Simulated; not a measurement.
# O8H4Co4, a composed functional +U: a self-consistent calculation at fixed positions

Program: an electronic-structure code (development build), plane waves with its own PAW datasets. The cell is a known structure type with other elements put in, at an estimated volume. It was generated, and needn't be a real material.

## Input

Lengths are in Å, energies in eV and positions fractional. Keys for the starting density, mixing and convergence are left out.

```yaml
crystal:
  lattice:
    - [4.18194121, 0.0, 0.0]
    - [0.0, 9.0556254, 0.0]
    - [0.0, 0.0, 2.74659792]
  atoms:
    - { symbol: O, position: [0.7006, 0.1955, 0.25] }
    - { symbol: O, position: [0.2994, 0.8045, 0.75] }
    - { symbol: O, position: [0.2006, 0.3045, 0.75] }
    - { symbol: O, position: [0.7994, 0.6955, 0.25] }
    - { symbol: H, position: [0.4031, 0.0883, 0.25] }
    - { symbol: H, position: [0.5969, 0.9117, 0.75] }
    - { symbol: H, position: [0.9031, 0.4117, 0.75] }
    - { symbol: H, position: [0.0969, 0.5883, 0.25] }
    - { symbol: Co, position: [0.0515, 0.8557, 0.25] }
    - { symbol: Co, position: [0.9485, 0.1443, 0.75] }
    - { symbol: Co, position: [0.5515, 0.6443, 0.75] }
    - { symbol: Co, position: [0.4485, 0.3557, 0.25] }
    - { symbol: O, position: [0.1943, 0.0551, 0.25] }
    - { symbol: O, position: [0.8057, 0.9449, 0.75] }
    - { symbol: O, position: [0.6943, 0.4449, 0.75] }
    - { symbol: O, position: [0.3057, 0.5551, 0.25] }
kpoints:
  mp_grid: { grid: [4, 2, 7], shift: [0.0, 0.0, 0.5] }
magnetization:
  spin_polarized: false
scf:
  occupations: { method: cold, width: 0.0476 }
  lower_state_search: "off"
hamiltonian:
  pseudopotentials: { kind: paw }
  xc: { exchange: { rpbe: 0.53, slater: 0.47 }, correlation: lda }
  hubbard:
    projectors: all-electron-ortho-atomic
    sites: [{ species: Co, l: d, u_eff: 5.91 }]
basis:
  ecutwfc: 420
```

## Result

- Free energy: -25037.5328 eV per cell, -1564.8458 eV per atom (its zero depends on the PAW datasets)
- Energy extrapolated to zero smearing: -25037.5328 eV per cell
- Valence electrons: 120
- k-points at the start of the run: 24
- Spin: not polarised

Electrons near each atom are the smooth valence density's integral over a sphere (radii in Å: O 0.95, H 0.66, Co 1.39). The spheres may overlap, only waves up to 11 Å⁻¹ are summed, and the values aren't ionic charges.

| Atom | Electrons |
|---|---|
| O 1 | 5.91 |
| O 2 | 5.91 |
| O 3 | 5.91 |
| O 4 | 5.91 |
| H 5 | 1.22 |
| H 6 | 1.22 |
| H 7 | 1.22 |
| H 8 | 1.22 |
| Co 9 | 18.79 |
| Co 10 | 18.79 |
| Co 11 | 18.79 |
| Co 12 | 18.79 |
| O 13 | 6.04 |
| O 14 | 6.04 |
| O 15 | 6.04 |
| O 16 | 6.04 |

Eigenvalues of the Hubbard occupation matrices (for one spin):

- Co 9 3d: 0.34 0.34 0.99 0.99 0.99
- Co 10 3d: 0.34 0.34 0.99 0.99 0.99
- Co 11 3d: 0.34 0.34 0.99 0.99 0.99
- Co 12 3d: 0.34 0.34 0.99 0.99 0.99

Long-wave Fourier components of the smooth valence density, as the integral over the cell of the density times exp(-iG·r), in electrons:

| h k l | d, Å | Re | Im |
|---|---|---|---|
| 0 2 0 | 4.528 | -12.9 | 0.00 |
| 1 1 0 | 3.797 | 34.7 | 0.00 |
| 1 -1 0 | 3.797 | 34.7 | 0.00 |
| 1 2 0 | 3.072 | 14.5 | 0.00 |
| 1 -2 0 | 3.072 | -14.5 | 0.00 |
| 1 3 0 | 2.448 | -31.6 | 0.00 |
| 1 -3 0 | 2.448 | -31.6 | 0.00 |
| 0 2 1 | 2.348 | 21.7 | 0.00 |
| 0 2 -1 | 2.348 | -21.7 | 0.00 |
| 1 0 1 | 2.296 | -14.3 | 0.00 |
| 1 0 -1 | 2.296 | 14.3 | 0.00 |
| 0 4 0 | 2.264 | -32.9 | 0.00 |
| 1 1 1 | 2.225 | 34.2 | 0.00 |
| 1 1 -1 | 2.225 | -34.2 | 0.00 |

This state isn't known to be the ground state. Spin polarisation was switched off, and a magnetic state may lie much lower.
